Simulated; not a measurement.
# As4Se6, PBE: a self-consistent calculation at fixed positions

Program: an electronic-structure code (development build), plane waves with its own PAW datasets. The cell is strained, with displaced atoms. It was generated, and needn't be a real material.

## Input

Lengths are in Å, energies in eV and positions fractional. Keys for the starting density, mixing and convergence are left out.

```yaml
crystal:
  lattice:
    - [0.016767, 3.787978, -0.006464]
    - [6.988131, -1.863938, -0.121727]
    - [1.022596, 0.01972, -9.328015]
  atoms:
    - { symbol: As, position: [0.172339, 0.406972, 0.858069] }
    - { symbol: As, position: [0.781155, 0.582935, 0.14912] }
    - { symbol: As, position: [0.629689, 0.223075, 0.543078] }
    - { symbol: As, position: [0.357752, 0.766626, 0.454293] }
    - { symbol: Se, position: [0.007834, 0.059725, 0.724366] }
    - { symbol: Se, position: [0.956272, 0.950752, 0.296055] }
    - { symbol: Se, position: [0.802449, 0.579392, 0.672441] }
    - { symbol: Se, position: [0.207493, 0.422077, 0.353227] }
    - { symbol: Se, position: [0.392994, 0.743737, 0.963002] }
    - { symbol: Se, position: [0.617203, 0.257163, 0.0413] }
kpoints:
  mp_grid: { grid: [5, 3, 2], shift: [0.5, 0.0, 0.5] }
magnetization:
  spin_polarized: false
scf:
  occupations: { method: fermi_dirac }
  lower_state_search: "off"
hamiltonian:
  pseudopotentials: { kind: paw }
  xc: pbe
basis:
  ecutwfc: 420
```

## Result

- Free energy: -52239.2938 eV per cell, -5223.9294 eV per atom (its zero depends on the PAW datasets)
- Energy extrapolated to zero smearing: -52239.2782 eV per cell
- Valence electrons: 156
- k-points at the start of the run: 15
- Spin: not polarised

Electrons near each atom are the smooth valence density's integral over a sphere (radii in Å: As 1.40, Se 1.40). The spheres may overlap, only waves up to 11 Å⁻¹ are summed, and the values aren't ionic charges.

| Atom | Electrons |
|---|---|
| As 1 | 13.76 |
| As 2 | 13.70 |
| As 3 | 13.63 |
| As 4 | 13.68 |
| Se 5 | 14.81 |
| Se 6 | 14.82 |
| Se 7 | 14.84 |
| Se 8 | 14.87 |
| Se 9 | 14.83 |
| Se 10 | 14.88 |

Long-wave Fourier components of the smooth valence density, as its integral over the cell times exp(-iG·r), in electrons:

| h k l | d, Å | Re | Im |
|---|---|---|---|
| 0 0 1 | 9.308 | -3.53 | 0.76 |
| 0 1 0 | 6.941 | -18.9 | -1.40 |
| 0 1 1 | 5.936 | -1.68 | -0.25 |
| 0 1 -1 | 5.255 | -19.3 | -0.10 |
| 0 0 2 | 4.654 | 3.15 | 4.83 |
| 0 1 2 | 4.114 | -10.4 | 0.37 |
| 1 0 0 | 3.662 | 5.25 | 3.56 |
| 0 1 -2 | 3.657 | -0.04 | -1.84 |
| 1 -1 0 | 3.647 | -0.49 | 4.16 |
| 0 2 0 | 3.470 | -3.39 | -1.90 |
| 1 0 1 | 3.451 | -8.14 | 6.00 |
| 1 -1 -1 | 3.431 | 0.97 | 1.36 |
| 0 2 1 | 3.396 | 9.71 | -0.60 |
| 1 0 -1 | 3.366 | -8.00 | -1.76 |

This state isn't known to be the ground state.
